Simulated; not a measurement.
# FeLiO2, LDA with spin-orbit coupling: a self-consistent calculation at fixed positions

Program: an electronic-structure code (development build), plane waves with its own PAW datasets. The cell is a known structure type with other elements put in, at an estimated volume. It was generated, and needn't be a real material.

## Input

Lengths are in Å, energies in eV and positions fractional. Keys for the starting density, mixing and convergence are left out.

```yaml
crystal:
  lattice:
    - [3.0116, 0.0, 0.0]
    - [-1.5058, 2.608125, 0.0]
    - [-1.5058, 0.869375, 4.753411]
  atoms:
    - { symbol: Fe, position: [0.0, 0.0, 0.0], spin: 4, spin_axis: [-0.2975, 0.17176, 0.93914] }
    - { symbol: Li, position: [0.5, 0.5, 0.5] }
    - { symbol: O, position: [0.25, 0.75, 0.75] }
    - { symbol: O, position: [0.75, 0.25, 0.25] }
kpoints:
  mp_grid: { grid: [7, 7, 4], shift: [0.5, 0.5, 0.5] }
magnetization:
  noncollinear: true
  spin_orbit: true
scf:
  occupations: { method: gaussian, width: 0.0582 }
hamiltonian:
  pseudopotentials: { kind: paw_fr }
  xc: lda
basis:
  ecutwfc: 420
```

## Result

- Free energy: -5732.9118 eV per cell, -1433.2279 eV per atom (its zero depends on the PAW datasets)
- Energy extrapolated to zero smearing: -5732.9096 eV per cell
- Valence electrons: 31
- k-points at the start of the run: 98
- Spin: spinor wavefunctions
- Total spin moment of the cell: about (-3.7, 2.1, 2.1) μB

Electrons near each atom are the smooth valence density's integral over a sphere (radii in Å: Fe 1.40, Li 1.40, O 0.95). The spheres may overlap, only waves up to 11 Å⁻¹ are summed, and the values aren't ionic charges. The spin moments are the program's own, under a smooth weight round each atom that overlaps its neighbours', so an atom can show some of a neighbour's spin and they needn't add up to the total.

| Atom | Electrons | Spin moment (x, y, z), μB |
|---|---|---|
| Fe 1 | 15.54 | -2.89, 1.67, 1.65 |
| Li 2 | 3.41 | -0.07, 0.04, 0.04 |
| O 3 | 5.60 | -0.48, 0.28, 0.28 |
| O 4 | 5.60 | -0.48, 0.28, 0.28 |

Long-wave Fourier components of the smooth valence density, as its integral over the cell times exp(-iG·r), in electrons:

| h k l | d, Å | Re | Im |
|---|---|---|---|
| 0 0 1 | 4.753 | 11.2 | 0.00 |
| 0 1 0 | 2.566 | 8.48 | 0.00 |
| 1 0 0 | 2.566 | 8.48 | 0.00 |
| 1 -1 -1 | 2.566 | 8.48 | 0.00 |
| 0 1 1 | 2.449 | 3.97 | 0.00 |
| 1 0 -1 | 2.449 | 3.97 | 0.00 |
| 1 -1 0 | 2.449 | 3.97 | 0.00 |
| 0 0 2 | 2.377 | 3.99 | 0.00 |
| 0 1 -1 | 2.105 | 16.7 | 0.00 |
| 1 0 1 | 2.105 | 16.7 | 0.00 |
| 1 -1 -2 | 2.105 | 16.7 | 0.00 |
| 0 1 2 | 1.925 | 6.60 | 0.00 |
| 1 0 -2 | 1.925 | 6.60 | 0.00 |
| 1 -1 1 | 1.925 | 6.60 | 0.00 |

This state isn't known to be the ground state.
